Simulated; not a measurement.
# In2Fe2O6, r2SCAN: a self-consistent calculation at fixed positions

Program: an electronic-structure code (development build), plane waves with its own PAW datasets. The cell matches entry 2009424 of the Crystallography Open Database, at 0.967 times its volume per atom.

## Input

Lengths are in Å, energies in eV and positions fractional. Keys for the starting density, mixing and convergence are left out.

```yaml
crystal:
  lattice:
    - [3.29048365, 0.0, 0.0]
    - [-1.64524183, 2.84964588, 0.0]
    - [0.0, 0.0, 12.04137015]
  atoms:
    - { symbol: In, position: [0.0, 0.0, 0.0] }
    - { symbol: In, position: [0.0, 0.0, 0.5] }
    - { symbol: Fe, position: [0.66667, 0.33333, 0.25] }
    - { symbol: Fe, position: [0.33333, 0.66667, 0.75] }
    - { symbol: O, position: [0.66667, 0.33333, 0.085] }
    - { symbol: O, position: [0.33333, 0.66667, 0.585] }
    - { symbol: O, position: [0.66667, 0.33333, 0.415] }
    - { symbol: O, position: [0.33333, 0.66667, 0.915] }
    - { symbol: O, position: [0.0, 0.0, 0.25] }
    - { symbol: O, position: [0.0, 0.0, 0.75] }
kpoints:
  mp_grid: { grid: [6, 6, 2], shift: [0.0, 0.0, 0.0] }
magnetization:
  spin_polarized: false
scf:
  occupations: { method: fermi_dirac, width: 0.0656 }
  lower_state_search: "off"
hamiltonian:
  pseudopotentials: { kind: paw }
  xc: r2scan
basis:
  ecutwfc: 500
```

## Result

- Free energy: -23604.5550 eV per cell, -2360.4555 eV per atom (its zero depends on the PAW datasets)
- Energy extrapolated to zero smearing: -23604.4673 eV per cell
- Valence electrons: 94
- k-points at the start of the run: 14
- Spin: not polarised

Electrons near each atom are the smooth valence density's integral over a sphere (radii in Å: In 1.40, Fe 1.40, O 0.95). The spheres may overlap, only waves up to 11 Å⁻¹ are summed, and the values aren't ionic charges.

| Atom | Electrons |
|---|---|
| In 1 | 11.69 |
| In 2 | 11.69 |
| Fe 3 | 16.33 |
| Fe 4 | 16.33 |
| O 5 | 5.76 |
| O 6 | 5.76 |
| O 7 | 5.76 |
| O 8 | 5.76 |
| O 9 | 5.69 |
| O 10 | 5.69 |

Long-wave Fourier components of the smooth valence density, as its integral over the cell times exp(-iG·r), in electrons:

| h k l | d, Å | Re | Im |
|---|---|---|---|
| 0 0 2 | 6.021 | -7.11 | 0.00 |
| 0 0 4 | 3.010 | 36.7 | 0.00 |
| 0 1 0 | 2.850 | 3.34 | 0.00 |
| 1 0 0 | 2.850 | 3.34 | 0.00 |
| 1 -1 0 | 2.850 | 3.34 | 0.00 |
| 0 1 1 | 2.773 | -26.3 | 0.00 |
| 0 1 -1 | 2.773 | 26.3 | 0.00 |
| 1 0 1 | 2.773 | 26.3 | 0.00 |
| 1 0 -1 | 2.773 | -26.3 | 0.00 |
| 1 -1 1 | 2.773 | -26.3 | 0.00 |
| 1 -1 -1 | 2.773 | 26.3 | 0.00 |
| 0 1 2 | 2.576 | 11.5 | 0.00 |
| 0 1 -2 | 2.576 | 11.5 | 0.00 |
| 1 0 2 | 2.576 | 11.5 | 0.00 |

This state isn't known to be the ground state.
